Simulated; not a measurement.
# Ho4Ni4Sn4, revPBE: a self-consistent calculation at fixed positions

Program: an electronic-structure code (development build), plane waves with its own PAW datasets. The cell is a known structure type with other elements put in, at an estimated volume. It was generated, and needn't be a real material.

## Input

Lengths are in Å, energies in eV and positions fractional. Keys for the starting density, mixing and convergence are left out.

```yaml
crystal:
  lattice:
    - [7.07154, 0.0, 0.0]
    - [0.0, 4.438531, 0.0]
    - [0.0, 0.0, 7.597934]
  atoms:
    - { symbol: Ho, position: [0.023, 0.25, 0.195] }
    - { symbol: Ho, position: [0.477, 0.75, 0.695] }
    - { symbol: Ho, position: [0.523, 0.25, 0.305] }
    - { symbol: Ho, position: [0.977, 0.75, 0.805] }
    - { symbol: Ni, position: [0.798, 0.25, 0.589] }
    - { symbol: Ni, position: [0.702, 0.75, 0.089] }
    - { symbol: Ni, position: [0.298, 0.25, 0.911] }
    - { symbol: Ni, position: [0.202, 0.75, 0.411] }
    - { symbol: Sn, position: [0.19, 0.25, 0.573] }
    - { symbol: Sn, position: [0.31, 0.75, 0.073] }
    - { symbol: Sn, position: [0.69, 0.25, 0.927] }
    - { symbol: Sn, position: [0.81, 0.75, 0.427] }
kpoints:
  mp_grid: { grid: [3, 4, 3], shift: [0.5, 0.0, 0.5] }
magnetization:
  spin_polarized: false
scf:
  occupations: { method: fermi_dirac }
  lower_state_search: "off"
hamiltonian:
  pseudopotentials: { kind: paw }
  xc: revpbe
basis:
  ecutwfc: 420
```

## Result

- Free energy: -92801.6894 eV per cell, -7733.4741 eV per atom (its zero depends on the PAW datasets)
- Energy extrapolated to zero smearing: -92800.2927 eV per cell
- Valence electrons: 212
- k-points at the start of the run: 12
- Spin: not polarised

Electrons near each atom are the smooth valence density's integral over a sphere (radii in Å: Ho 1.40, Ni 1.38, Sn 1.40). The spheres may overlap, only waves up to 11 Å⁻¹ are summed, and the values aren't ionic charges.

| Atom | Electrons |
|---|---|
| Ho 1 | 19.00 |
| Ho 2 | 19.00 |
| Ho 3 | 19.00 |
| Ho 4 | 19.00 |
| Ni 5 | 17.69 |
| Ni 6 | 17.69 |
| Ni 7 | 17.69 |
| Ni 8 | 17.69 |
| Sn 9 | 12.50 |
| Sn 10 | 12.50 |
| Sn 11 | 12.50 |
| Sn 12 | 12.50 |

Long-wave Fourier components of the smooth valence density, as its integral over the cell times exp(-iG·r), in electrons:

| h k l | d, Å | Re | Im |
|---|---|---|---|
| 1 0 1 | 5.176 | -7.76 | 0.00 |
| 1 0 -1 | 5.176 | -7.76 | 0.00 |
| 0 1 1 | 3.833 | -9.58 | 0.00 |
| 0 1 -1 | 3.833 | 9.58 | 0.00 |
| 0 0 2 | 3.799 | 1.87 | 0.00 |
| 2 0 0 | 3.536 | -18.0 | 0.00 |
| 1 1 1 | 3.369 | -19.5 | 0.00 |
| 1 1 -1 | 3.369 | -19.5 | 0.00 |
| 1 -1 1 | 3.369 | 19.5 | 0.00 |
| 1 -1 -1 | 3.369 | 19.5 | 0.00 |
| 1 0 2 | 3.347 | 17.6 | 0.00 |
| 1 0 -2 | 3.347 | -17.6 | 0.00 |
| 2 0 1 | 3.206 | -21.7 | 0.00 |
| 2 0 -1 | 3.206 | 21.7 | 0.00 |

This state isn't known to be the ground state.
